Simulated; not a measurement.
# YCl6LiCs2, PBE: a self-consistent calculation at fixed positions

Program: an electronic-structure code (development build), plane waves with its own PAW datasets. The cell is disordered. It was generated, and needn't be a real material.

## Input

Lengths are in Å, energies in eV and positions fractional. Keys for the starting density, mixing and convergence are left out.

```yaml
crystal:
  lattice:
    - [7.964657, -0.23032, -1.178856]
    - [-0.735577, 7.783851, -0.673617]
    - [0.791202, 0.019318, 4.788882]
  atoms:
    - { symbol: "Y", position: [0.888448, 0.181063, 0.00818] }
    - { symbol: Cl, position: [0.667667, 0.049722, 0.51853] }
    - { symbol: Cl, position: [0.269953, 0.245391, 0.380705] }
    - { symbol: Cl, position: [0.952609, 0.82998, 0.117569] }
    - { symbol: Cl, position: [0.463909, 0.505782, 0.736133] }
    - { symbol: Cl, position: [0.401567, 0.523399, 0.244777] }
    - { symbol: Cl, position: [0.574876, 0.289785, 0.289175] }
    - { symbol: Li, position: [0.71504, 0.569814, 0.081309] }
    - { symbol: Cs, position: [0.031924, 0.559015, 0.568867] }
    - { symbol: Cs, position: [0.398103, 0.907259, 0.001555] }
kpoints:
  mp_grid: { grid: [3, 3, 4], shift: [0.5, 0.0, 0.0] }
magnetization:
  spin_polarized: false
scf:
  occupations: { method: fermi_dirac }
  lower_state_search: "off"
hamiltonian:
  pseudopotentials: { kind: paw }
  xc: pbe
basis:
  ecutwfc: 420
```

## Result

- Free energy: -21878.8758 eV per cell, -2187.8876 eV per atom (its zero depends on the PAW datasets)
- Energy extrapolated to zero smearing: -21878.7838 eV per cell
- Valence electrons: 74
- k-points at the start of the run: 19
- Spin: not polarised

Electrons near each atom are the smooth valence density's integral over a sphere (radii in Å: Y 1.40, Cl 1.28, Li 1.40, Cs 1.40). The spheres may overlap, only waves up to 11 Å⁻¹ are summed, and the values aren't ionic charges.

| Atom | Electrons |
|---|---|
| Y 1 | 8.59 |
| Cl 2 | 6.21 |
| Cl 3 | 6.23 |
| Cl 4 | 6.21 |
| Cl 5 | 6.19 |
| Cl 6 | 6.28 |
| Cl 7 | 6.29 |
| Li 8 | 2.48 |
| Cs 9 | 6.70 |
| Cs 10 | 6.71 |

Long-wave Fourier components of the smooth valence density, as its integral over the cell times exp(-iG·r), in electrons:

| h k l | d, Å | Re | Im |
|---|---|---|---|
| 1 0 0 | 8.007 | -7.15 | 1.52 |
| 0 1 0 | 7.766 | -4.08 | -8.42 |
| 1 -1 0 | 5.900 | 0.80 | 3.60 |
| 1 1 0 | 5.298 | 8.28 | 11.5 |
| 0 0 1 | 4.831 | 3.24 | -11.3 |
| 0 1 -1 | 4.289 | 12.2 | 6.48 |
| 1 0 1 | 4.148 | 3.39 | 6.32 |
| 1 0 -1 | 4.125 | 5.19 | 1.87 |
| 2 0 0 | 4.003 | 10.3 | 10.8 |
| 0 1 1 | 3.938 | 1.56 | 3.74 |
| 1 -1 1 | 3.887 | -4.41 | -4.71 |
| 0 2 0 | 3.883 | 3.74 | -3.93 |
| 2 -1 0 | 3.725 | -4.99 | -6.11 |
| 1 1 -1 | 3.682 | 6.15 | -10.7 |

This state isn't known to be the ground state.
